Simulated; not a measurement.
# V2Cl6, r2SCAN: a self-consistent calculation at fixed positions

Program: an electronic-structure code (development build), plane waves with its own PAW datasets. The cell is strained, with displaced atoms. It was generated, and needn't be a real material.

## Input

Lengths are in Å, energies in eV and positions fractional. Keys for the starting density, mixing and convergence are left out.

```yaml
crystal:
  lattice:
    - [2.871658, 5.161307, -0.036758]
    - [-2.898508, 5.176809, -0.011341]
    - [-2.913994, 1.704068, 5.709041]
  atoms:
    - { symbol: V, position: [0.342609, 0.314029, 0.993379] }
    - { symbol: V, position: [0.661799, 0.676412, 0.011184] }
    - { symbol: Cl, position: [0.075034, 0.17572, 0.227053] }
    - { symbol: Cl, position: [0.733861, 0.853056, 0.221821] }
    - { symbol: Cl, position: [0.433615, 0.492637, 0.25176] }
    - { symbol: Cl, position: [0.910335, 0.839316, 0.752318] }
    - { symbol: Cl, position: [0.24486, 0.170318, 0.756116] }
    - { symbol: Cl, position: [0.591031, 0.497883, 0.763235] }
kpoints:
  mp_grid: { grid: [4, 4, 3], shift: [0.5, 0.5, 0.0] }
magnetization:
  spin_polarized: false
scf:
  occupations: { method: gaussian, width: 0.0121 }
  lower_state_search: "off"
hamiltonian:
  pseudopotentials: { kind: paw }
  xc: r2scan
basis:
  ecutwfc: 500
```

## Result

- Free energy: -12345.5966 eV per cell, -1543.1996 eV per atom (its zero depends on the PAW datasets)
- Energy extrapolated to zero smearing: -12345.5965 eV per cell
- Valence electrons: 68
- k-points at the start of the run: 24
- Spin: not polarised

Electrons near each atom are the smooth valence density's integral over a sphere (radii in Å: V 1.40, Cl 1.28). The spheres may overlap, only waves up to 11 Å⁻¹ are summed, and the values aren't ionic charges.

| Atom | Electrons |
|---|---|
| V 1 | 12.19 |
| V 2 | 12.23 |
| Cl 3 | 6.26 |
| Cl 4 | 6.36 |
| Cl 5 | 6.23 |
| Cl 6 | 6.23 |
| Cl 7 | 6.28 |
| Cl 8 | 6.24 |

Long-wave Fourier components of the smooth valence density, as the integral over the cell of the density times exp(-iG·r), in electrons:

| h k l | d, Å | Re | Im |
|---|---|---|---|
| 0 0 1 | 5.704 | 24.7 | -0.14 |
| 1 1 0 | 4.961 | -11.3 | -0.58 |
| 0 1 1 | 4.847 | -7.62 | -0.30 |
| 1 0 0 | 4.807 | -11.7 | 1.29 |
| 1 1 1 | 4.406 | -12.5 | -0.91 |
| 1 0 -1 | 4.357 | -11.6 | -0.23 |
| 0 1 0 | 4.343 | -8.06 | -1.17 |
| 1 1 -1 | 3.311 | -9.07 | -0.44 |
| 0 1 2 | 3.269 | -5.13 | -1.08 |
| 1 0 1 | 3.239 | -7.99 | 1.44 |
| 1 2 1 | 2.965 | 4.90 | 0.76 |
| 2 1 0 | 2.951 | 6.02 | 0.16 |
| 1 -1 -1 | 2.885 | 6.84 | -0.65 |
| 0 0 2 | 2.852 | -3.18 | -1.56 |

This state isn't known to be the ground state.
